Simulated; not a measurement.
# O3H2, a composed functional: a self-consistent calculation at fixed positions

Program: an electronic-structure code (development build), plane waves with its own PAW datasets. The system is an isolated atom, molecule or cluster in a periodic box.

## Input

Lengths are in Å, energies in eV and positions fractional. Keys for the starting density, mixing and convergence are left out.

```yaml
crystal:
  lattice:
    - [12.038852, 0.0, 0.0]
    - [0.0, 12.164933, 0.0]
    - [0.0, 0.0, 11.900408]
  atoms:
    - { symbol: O, position: [0.505817572, 0.437703143, 0.450395181] }
    - { symbol: O, position: [0.562843637, 0.518737524, 0.442242051] }
    - { symbol: H, position: [0.542438749, 0.567374453, 0.496694921] }
    - { symbol: O, position: [0.437156363, 0.432625547, 0.519857571] }
    - { symbol: H, position: [0.441167302, 0.499068628, 0.557757949] }
kpoints:
  mp_grid: { grid: [1, 1, 1], shift: [0.0, 0.0, 0.0] }
magnetization:
  spin_polarized: false
scf:
  occupations: { method: fermi_dirac, width: 0.0127 }
  lower_state_search: "off"
hamiltonian:
  pseudopotentials: { kind: paw }
  xc: { exchange: r2scan, correlation: pbesol }
basis:
  ecutwfc: 500
```

## Result

- Free energy: -1730.6791 eV per cell, -346.1358 eV per atom (its zero depends on the PAW datasets)
- Energy extrapolated to zero smearing: -1730.6791 eV per cell
- Valence electrons: 20
- k-points at the start of the run: 1
- Spin: not polarised

Electrons near each atom are the smooth valence density's integral over a sphere (radii in Å: O 0.95, H 0.66). The spheres may overlap, only waves up to 11 Å⁻¹ are summed, and the values aren't ionic charges.

| Atom | Electrons |
|---|---|
| O 1 | 6.92 |
| O 2 | 6.44 |
| H 3 | 1.23 |
| O 4 | 6.54 |
| H 5 | 1.19 |

Long-wave Fourier components of the smooth valence density, as its integral over the cell times exp(-iG·r), in electrons:

| h k l | d, Å | Re | Im |
|---|---|---|---|
| 0 1 0 | 12.165 | -18.4 | -3.78 |
| 1 0 0 | 12.039 | -18.5 | 0.15 |
| 0 0 1 | 11.900 | -18.7 | -3.00 |
| 1 1 0 | 8.557 | 15.8 | 3.26 |
| 1 -1 0 | 8.557 | 18.3 | -3.88 |
| 0 1 1 | 8.507 | 17.2 | 6.46 |
| 0 1 -1 | 8.507 | 17.4 | 0.76 |
| 1 0 1 | 8.463 | 18.6 | 2.82 |
| 1 0 -1 | 8.463 | 16.0 | -2.86 |
| 1 1 1 | 6.947 | -15.9 | -5.96 |
| 1 1 -1 | 6.947 | -13.7 | -0.49 |
| 1 -1 1 | 6.947 | -18.4 | 0.93 |
| 1 -1 -1 | 6.947 | -15.8 | 6.22 |
| 0 2 0 | 6.082 | 14.3 | 6.37 |

This state isn't known to be the ground state.
